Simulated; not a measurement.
# B2Co4SmZr6, a composed functional: a self-consistent calculation at fixed positions

Program: an electronic-structure code (development build), plane waves with its own PAW datasets. The cell is a stack of two films. It was generated, and needn't be a real material.

## Input

Lengths are in Å, energies in eV and positions fractional. Keys for the starting density, mixing and convergence are left out.

```yaml
crystal:
  lattice:
    - [3.553559, 0.054646, -0.022719]
    - [1.86132, 5.497984, -0.117193]
    - [-0.086194, -0.259534, 13.659581]
  atoms:
    - { symbol: B, position: [0.86694, 0.313861, 0.003189] }
    - { symbol: B, position: [0.125085, 0.830071, 0.093465] }
    - { symbol: Co, position: [0.773966, 0.62286, 0.120029] }
    - { symbol: Co, position: [0.262069, 0.689253, 0.247809] }
    - { symbol: Sm, position: [0.443568, 0.179034, 0.179389] }
    - { symbol: Zr, position: [0.965385, 0.908995, 0.71929] }
    - { symbol: Zr, position: [0.742896, 0.455421, 0.390019] }
    - { symbol: Zr, position: [0.754851, 0.447074, 0.773111] }
    - { symbol: Zr, position: [0.999101, 0.883037, 0.4534] }
    - { symbol: Co, position: [0.557204, 0.7053, 0.571283] }
    - { symbol: Co, position: [0.126966, 0.670475, 0.902774] }
    - { symbol: Zr, position: [0.311317, 0.327277, 0.57365] }
    - { symbol: Zr, position: [0.441046, 0.027908, 0.911325] }
kpoints:
  mp_grid: { grid: [5, 4, 2], shift: [0.0, 0.5, 0.5] }
magnetization:
  spin_polarized: false
scf:
  occupations: { method: fermi_dirac }
  lower_state_search: "off"
hamiltonian:
  pseudopotentials: { kind: paw }
  xc: { exchange: { rpw86: 0.38, pbe: 0.62 }, correlation: pbesol }
basis:
  ecutwfc: 420
```

## Result

- Free energy: -54389.0493 eV per cell, -4183.7730 eV per atom (its zero depends on the PAW datasets)
- Energy extrapolated to zero smearing: -54388.4571 eV per cell
- Valence electrons: 162
- k-points at the start of the run: 20
- Spin: not polarised

Electrons near each atom are the smooth valence density's integral over a sphere (radii in Å: B 1.15, Co 1.39, Sm 1.40, Zr 1.40). The spheres may overlap, only waves up to 11 Å⁻¹ are summed, and the values aren't ionic charges.

| Atom | Electrons |
|---|---|
| B 1 | 2.33 |
| B 2 | 2.52 |
| Co 3 | 16.68 |
| Co 4 | 16.51 |
| Sm 5 | 13.67 |
| Zr 6 | 9.95 |
| Zr 7 | 10.02 |
| Zr 8 | 9.96 |
| Zr 9 | 10.04 |
| Co 10 | 16.78 |
| Co 11 | 16.50 |
| Zr 12 | 9.96 |
| Zr 13 | 9.95 |

Long-wave Fourier components of the smooth valence density, as its integral over the cell times exp(-iG·r), in electrons:

| h k l | d, Å | Re | Im |
|---|---|---|---|
| 0 0 1 | 13.651 | 1.97 | -3.63 |
| 0 0 2 | 6.826 | -2.83 | -11.3 |
| 0 1 0 | 5.466 | -20.9 | 37.5 |
| 0 1 -1 | 5.142 | 0.19 | -6.24 |
| 0 1 1 | 5.009 | 2.14 | 8.10 |
| 0 0 3 | 4.550 | -29.7 | 20.5 |
| 0 1 -2 | 4.348 | 2.19 | -0.46 |
| 0 1 2 | 4.189 | 2.27 | 6.61 |
| 0 1 -3 | 3.564 | 19.1 | -4.82 |
| 0 1 3 | 3.433 | -12.5 | -6.17 |
| 0 0 4 | 3.413 | -13.8 | 11.3 |
| 1 1 0 | 3.409 | 3.25 | 1.46 |
| 1 0 0 | 3.348 | -4.64 | -2.13 |
| 1 1 -1 | 3.325 | -13.5 | 11.3 |

This state isn't known to be the ground state.
